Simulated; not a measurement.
# Se4Ge4, a composed functional: a self-consistent calculation at fixed positions

Program: an electronic-structure code (development build), plane waves with its own PAW datasets. The cell is a known structure type with other elements put in, at an estimated volume, with no exact symmetry. It was generated, and needn't be a real material.

## Input

Lengths are in Å, energies in eV and positions fractional. Keys for the starting density, mixing and convergence are left out.

```yaml
crystal:
  lattice:
    - [11.22316676, -0.06584106, -0.34607154]
    - [-0.02290444, 3.85133534, 0.03332876]
    - [-0.14194901, 0.03929734, 4.43175279]
  atoms:
    - { symbol: Se, position: [0.848945, 0.219614, 0.486128] }
    - { symbol: Se, position: [0.647029, 0.750231, 0.981618] }
    - { symbol: Se, position: [0.353937, 0.256009, 0.011639] }
    - { symbol: Se, position: [0.155683, 0.743537, 0.492406] }
    - { symbol: Ge, position: [0.126961, 0.244735, 0.12986] }
    - { symbol: Ge, position: [0.388264, 0.746961, 0.6364] }
    - { symbol: Ge, position: [0.625252, 0.245206, 0.383452] }
    - { symbol: Ge, position: [0.880818, 0.759053, 0.871522] }
kpoints:
  mp_grid: { grid: [1, 3, 3], shift: [0, 0, 0] }
magnetization:
  spin_polarized: false
scf:
  occupations: { method: fermi_dirac }
hamiltonian:
  pseudopotentials: { kind: paw }
  xc:
    exchange: pbe
    correlation: pbe
    exx: { coeff: 0.374, omega: 0.119 }
total_charge: 2
basis:
  ecutwfc: 420
```

## Result

The hybrid ran on the mesh above. Its free energy and density were then corrected to a 2×5×4 mesh, by adding the change that a PBE run showed between the two meshes.

- Free energy: -39085.9040 eV per cell, -4885.7380 eV per atom (its zero depends on the PAW datasets)
- Valence electrons: 118
- k-points at the start of the run: 5
- Spin: not polarised

Electrons near each atom are the smooth valence density's integral over a sphere (radii in Å: Se 1.40, Ge 1.40). The spheres may overlap, only waves up to 11 Å⁻¹ are summed, and the values aren't ionic charges.

| Atom | Electrons |
|---|---|
| Se 1 | 14.89 |
| Se 2 | 14.82 |
| Se 3 | 14.84 |
| Se 4 | 14.88 |
| Ge 5 | 12.47 |
| Ge 6 | 12.41 |
| Ge 7 | 12.41 |
| Ge 8 | 12.40 |

Long-wave Fourier components of the smooth valence density, as its integral over the cell times exp(-iG·r), in electrons:

| h k l | d, Å | Re | Im |
|---|---|---|---|
| 1 0 0 | 11.206 | -1.60 | 0.17 |
| 2 0 0 | 5.603 | -14.7 | 0.14 |
| 0 0 1 | 4.425 | -0.28 | -0.31 |
| 1 0 -1 | 4.207 | -5.64 | 1.12 |
| 1 0 1 | 4.030 | -9.64 | -3.31 |
| 0 1 0 | 3.851 | 2.48 | 0.22 |
| 3 0 0 | 3.735 | -2.42 | 0.21 |
| 1 -1 0 | 3.654 | 1.88 | 3.53 |
| 1 1 0 | 3.630 | 1.94 | 2.78 |
| 2 0 -1 | 3.583 | 28.3 | -1.56 |
| 2 0 1 | 3.371 | -25.2 | 3.28 |
| 2 -1 0 | 3.190 | -3.68 | -0.07 |
| 2 1 0 | 3.157 | 2.79 | 3.57 |
| 3 0 -1 | 2.947 | 23.6 | -1.77 |

This state isn't known to be the ground state.
